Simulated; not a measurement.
# Ca3OGe, r2SCAN: a self-consistent calculation at fixed positions

Program: an electronic-structure code (development build), plane waves with its own PAW datasets. The cell is strained, with displaced atoms. It was generated, and needn't be a real material.

## Input

Lengths are in Å, energies in eV and positions fractional. Keys for the starting density, mixing and convergence are left out.

```yaml
crystal:
  lattice:
    - [4.75021, 0.057972, -0.005771]
    - [0.057972, 4.765981, 0.003169]
    - [-0.005771, 0.003169, 4.725958]
  atoms:
    - { symbol: Ca, position: [0.484005, 0.463141, 0.965126] }
    - { symbol: Ca, position: [0.042211, 0.462416, 0.481194] }
    - { symbol: Ca, position: [0.511272, 0.998543, 0.516603] }
    - { symbol: O, position: [0.486013, 0.472832, 0.507271] }
    - { symbol: Ge, position: [0.99864, 0.983171, 0.970094] }
kpoints:
  mp_grid: { grid: [4, 4, 4], shift: [0.0, 0.0, 0.5] }
magnetization:
  spin_polarized: false
scf:
  occupations: { method: fermi_dirac }
  lower_state_search: "off"
hamiltonian:
  pseudopotentials: { kind: paw }
  xc: r2scan
basis:
  ecutwfc: 500
```

## Result

- Free energy: -10342.0530 eV per cell, -2068.4106 eV per atom (its zero depends on the PAW datasets)
- Energy extrapolated to zero smearing: -10342.0518 eV per cell
- Valence electrons: 50
- k-points at the start of the run: 32
- Spin: not polarised

Electrons near each atom are the smooth valence density's integral over a sphere (radii in Å: Ca 1.40, O 0.95, Ge 1.40). The spheres may overlap, only waves up to 11 Å⁻¹ are summed, and the values aren't ionic charges.

| Atom | Electrons |
|---|---|
| Ca 1 | 8.58 |
| Ca 2 | 8.60 |
| Ca 3 | 8.53 |
| O 4 | 5.75 |
| Ge 5 | 12.90 |

Long-wave Fourier components of the smooth valence density, as the integral over the cell of the density times exp(-iG·r), in electrons:

| h k l | d, Å | Re | Im |
|---|---|---|---|
| 0 1 0 | 4.765 | -0.48 | -3.10 |
| 1 0 0 | 4.749 | -1.08 | -2.60 |
| 0 0 1 | 4.726 | -1.21 | 4.06 |
| 1 1 0 | 3.405 | 8.66 | 5.04 |
| 0 1 1 | 3.358 | 8.93 | 3.64 |
| 1 0 -1 | 3.354 | 9.39 | 2.05 |
| 0 1 -1 | 3.353 | 8.98 | 0.17 |
| 1 0 1 | 3.346 | 9.18 | 0.16 |
| 1 -1 0 | 3.324 | 9.75 | 1.22 |
| 1 1 -1 | 2.764 | 20.6 | -1.98 |
| 1 1 1 | 2.762 | 19.3 | 4.13 |
| 1 -1 -1 | 2.722 | 18.6 | -7.04 |
| 1 -1 1 | 2.715 | 19.7 | -1.03 |
| 0 2 0 | 2.382 | 24.2 | 7.18 |

This state isn't known to be the ground state.
